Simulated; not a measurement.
# In2Sm2Ag4, PBE: a self-consistent calculation at fixed positions

Program: an electronic-structure code (development build), plane waves with its own PAW datasets. The cell is strained, with displaced atoms. It was generated, and needn't be a real material.

## Input

Lengths are in Å, energies in eV and positions fractional. Keys for the starting density, mixing and convergence are left out.

```yaml
crystal:
  lattice:
    - [-3.502749, 7.13794, 3.583997]
    - [3.531782, 0.068025, 3.47698]
    - [3.623789, 3.641481, -0.023982]
  atoms:
    - { symbol: In, position: [0.001264, 0.014657, 0.995209] }
    - { symbol: In, position: [0.500641, 0.498403, 0.990381] }
    - { symbol: Sm, position: [0.251245, 0.753171, 0.490301] }
    - { symbol: Sm, position: [0.755358, 0.256839, 0.492108] }
    - { symbol: Ag, position: [0.123834, 0.380092, 0.243367] }
    - { symbol: Ag, position: [0.628488, 0.859416, 0.253872] }
    - { symbol: Ag, position: [0.372446, 0.12716, 0.754476] }
    - { symbol: Ag, position: [0.874143, 0.628011, 0.746678] }
kpoints:
  mp_grid: { grid: [3, 4, 4], shift: [0.5, 0.0, 0.0] }
magnetization:
  spin_polarized: false
scf:
  occupations: { method: fermi_dirac }
  lower_state_search: "off"
hamiltonian:
  pseudopotentials: { kind: paw }
  xc: pbe
basis:
  ecutwfc: 420
```

## Result

- Free energy: -58040.4483 eV per cell, -7255.0560 eV per atom (its zero depends on the PAW datasets)
- Energy extrapolated to zero smearing: -58039.6206 eV per cell
- Valence electrons: 134
- k-points at the start of the run: 26
- Spin: not polarised

Electrons near each atom are the smooth valence density's integral over a sphere (radii in Å: In 1.40, Sm 1.40, Ag 1.40). The spheres may overlap, only waves up to 11 Å⁻¹ are summed, and the values aren't ionic charges.

| Atom | Electrons |
|---|---|
| In 1 | 11.43 |
| In 2 | 11.42 |
| Sm 3 | 13.70 |
| Sm 4 | 13.71 |
| Ag 5 | 18.08 |
| Ag 6 | 18.08 |
| Ag 7 | 18.07 |
| Ag 8 | 18.08 |

Long-wave Fourier components of the smooth valence density, as its integral over the cell times exp(-iG·r), in electrons:

| h k l | d, Å | Re | Im |
|---|---|---|---|
| 1 0 0 | 8.217 | 0.88 | 0.18 |
| 1 0 1 | 4.350 | 0.21 | -1.82 |
| 0 1 1 | 4.312 | 1.54 | -1.04 |
| 0 1 0 | 4.207 | -1.69 | 0.44 |
| 0 0 1 | 4.167 | -2.88 | -0.37 |
| 1 1 1 | 4.129 | -4.58 | -0.12 |
| 2 0 0 | 4.109 | -4.28 | 0.70 |
| 1 -1 0 | 4.026 | -1.15 | 0.31 |
| 2 0 1 | 3.587 | -19.0 | 0.52 |
| 1 -1 -1 | 3.569 | -19.0 | -0.56 |
| 1 1 0 | 3.515 | -19.0 | -2.41 |
| 1 0 -1 | 3.298 | -0.34 | -0.71 |
| 2 1 1 | 3.276 | -0.56 | -0.97 |
| 2 -1 0 | 3.219 | -2.11 | 2.46 |

This state isn't known to be the ground state.
